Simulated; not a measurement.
# Pd2Cl2FeKF3, PBE: a self-consistent calculation at fixed positions

Program: an electronic-structure code (development build), plane waves with its own PAW datasets. The cell is a stack of two films. It was generated, and needn't be a real material.

## Input

Lengths are in Å, energies in eV and positions fractional. Keys for the starting density, mixing and convergence are left out.

```yaml
crystal:
  lattice:
    - [4.785601, 0.073224, -0.034092]
    - [0.061124, 3.885167, -0.02871]
    - [-0.060408, -0.060942, 8.32618]
  atoms:
    - { symbol: Pd, position: [0.374281, 0.408093, 0.12153] }
    - { symbol: Pd, position: [0.874704, 0.905707, 0.363625] }
    - { symbol: Cl, position: [0.867544, 0.388053, 0.122453] }
    - { symbol: Cl, position: [0.365694, 0.900105, 0.363992] }
    - { symbol: Fe, position: [0.081278, 0.617543, 0.864768] }
    - { symbol: K, position: [0.578463, 0.115144, 0.629682] }
    - { symbol: F, position: [0.071901, 0.119836, 0.855453] }
    - { symbol: F, position: [0.066498, 0.5992, 0.637472] }
    - { symbol: F, position: [0.587779, 0.625352, 0.856854] }
kpoints:
  mp_grid: { grid: [4, 5, 2], shift: [0.0, 0.5, 0.5] }
magnetization:
  spin_polarized: true
scf:
  occupations: { method: fermi_dirac }
hamiltonian:
  pseudopotentials: { kind: paw }
  xc: pbe
basis:
  ecutwfc: 420
```

## Result

- Free energy: -24548.9231 eV per cell, -2727.6581 eV per atom (its zero depends on the PAW datasets)
- Energy extrapolated to zero smearing: -24548.8251 eV per cell
- Valence electrons: 96
- k-points at the start of the run: 20
- Spin: collinear
- Total spin moment of the cell: about 4.4 μB

Electrons near each atom are the smooth valence density's integral over a sphere (radii in Å: Pd 1.40, Cl 1.28, Fe 1.40, K 1.40, F 0.96). The spheres may overlap, only waves up to 11 Å⁻¹ are summed, and the values aren't ionic charges. The spin moments are the program's own, from other spheres that don't overlap.

| Atom | Electrons | Spin moment, μB |
|---|---|---|
| Pd 1 | 17.13 | 0.23 |
| Pd 2 | 17.14 | -0.09 |
| Cl 3 | 6.30 | 0.05 |
| Cl 4 | 6.34 | 0.00 |
| Fe 5 | 15.50 | 3.43 |
| K 6 | 7.95 | 0.00 |
| F 7 | 6.74 | 0.12 |
| F 8 | 6.69 | 0.12 |
| F 9 | 6.65 | 0.07 |

Long-wave Fourier components of the smooth valence density, as its integral over the cell times exp(-iG·r), in electrons:

| h k l | d, Å | Re | Im |
|---|---|---|---|
| 0 0 1 | 8.325 | 9.88 | -0.60 |
| 1 0 0 | 4.784 | 11.9 | -5.46 |
| 1 0 -1 | 4.173 | -5.97 | -21.5 |
| 0 0 2 | 4.162 | -7.79 | 12.3 |
| 1 0 1 | 4.123 | 2.81 | -4.65 |
| 0 1 0 | 3.884 | -9.42 | 8.09 |
| 0 1 -1 | 3.539 | -19.8 | 0.56 |
| 0 1 1 | 3.500 | -30.6 | -15.6 |
| 1 0 -2 | 3.162 | 3.19 | -22.0 |
| 1 0 2 | 3.119 | -9.42 | 21.2 |
| 1 1 0 | 3.062 | -0.81 | 25.9 |
| 1 -1 0 | 2.970 | 5.30 | 1.76 |
| 1 1 -1 | 2.893 | -1.74 | 1.20 |
| 0 1 -2 | 2.860 | 23.0 | -19.1 |

This state isn't known to be the ground state.
